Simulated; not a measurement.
# GaVO3, HSE06: a self-consistent calculation at fixed positions

Program: an electronic-structure code (development build), plane waves with its own PAW datasets. The cell is a known structure type with other elements put in, then strained and with its atoms displaced. It was generated, and needn't be a real material.

## Input

Lengths are in Å, energies in eV and positions fractional. Keys for the starting density, mixing and convergence are left out.

```yaml
crystal:
  lattice:
    - [3.624293, 0.028852, -0.014593]
    - [0.028852, 3.639758, -0.010416]
    - [-0.014593, -0.010416, 3.693877]
  atoms:
    - { symbol: Ga, position: [0.987084, 0.992711, 0.986839], spin: 0.0 }
    - { symbol: V, position: [0.518457, 0.477724, 0.503871], spin: 2.0 }
    - { symbol: O, position: [0.026936, 0.503751, 0.491284], spin: 0.0 }
    - { symbol: O, position: [0.503484, 0.02073, 0.507599], spin: 0.0 }
    - { symbol: O, position: [0.504132, 0.476971, 0.981157], spin: 0.0 }
kpoints:
  mp_grid: { grid: [5, 5, 5], shift: [0, 0, 0] }
magnetization:
  spin_polarized: true
scf:
  occupations: { method: fermi_dirac, width: 0.0308 }
hamiltonian:
  pseudopotentials: { kind: paw }
  xc: hse06
basis:
  ecutwfc: 420
```

## Result

- Free energy: -8395.7745 eV per cell, -1679.1549 eV per atom (its zero depends on the PAW datasets)
- Energy extrapolated to zero smearing: -8395.7735 eV per cell
- Valence electrons: 44
- k-points at the start of the run: 63
- Spin: collinear
- Total spin moment of the cell: about -0.1 μB

Electrons near each atom are the smooth valence density's integral over a sphere (radii in Å: Ga 1.40, V 1.40, O 0.95). The spheres may overlap, only waves up to 11 Å⁻¹ are summed, and the values aren't ionic charges. The spin moments are the program's own, from other spheres that don't overlap.

| Atom | Electrons | Spin moment, μB |
|---|---|---|
| Ga 1 | 11.65 | -0.03 |
| V 2 | 14.81 | -0.04 |
| O 3 | 5.84 | -0.01 |
| O 4 | 5.86 | 0.00 |
| O 5 | 5.81 | -0.02 |

Long-wave Fourier components of the smooth valence density, as its integral over the cell times exp(-iG·r), in electrons:

| h k l | d, Å | Re | Im |
|---|---|---|---|
| 0 0 1 | 3.694 | -4.28 | 1.61 |
| 0 1 0 | 3.639 | -4.13 | -2.09 |
| 1 0 0 | 3.624 | -4.21 | 1.24 |
| 0 1 -1 | 2.600 | 11.5 | 0.86 |
| 1 0 -1 | 2.597 | 11.7 | 0.93 |
| 1 1 0 | 2.588 | 11.6 | 3.13 |
| 0 1 1 | 2.585 | 11.6 | 1.70 |
| 1 0 1 | 2.577 | 11.3 | 0.13 |
| 1 -1 0 | 2.548 | 11.2 | -2.09 |
| 1 1 -1 | 2.130 | 11.1 | -1.19 |
| 1 1 1 | 2.110 | 10.8 | 1.15 |
| 1 -1 -1 | 2.099 | 11.0 | -0.05 |
| 1 -1 1 | 2.096 | 11.2 | 2.25 |
| 0 0 2 | 1.847 | 19.6 | 1.51 |

This state isn't known to be the ground state. A hybrid can settle in a wrong state on a partly filled d or f shell, so these values are doubtful.
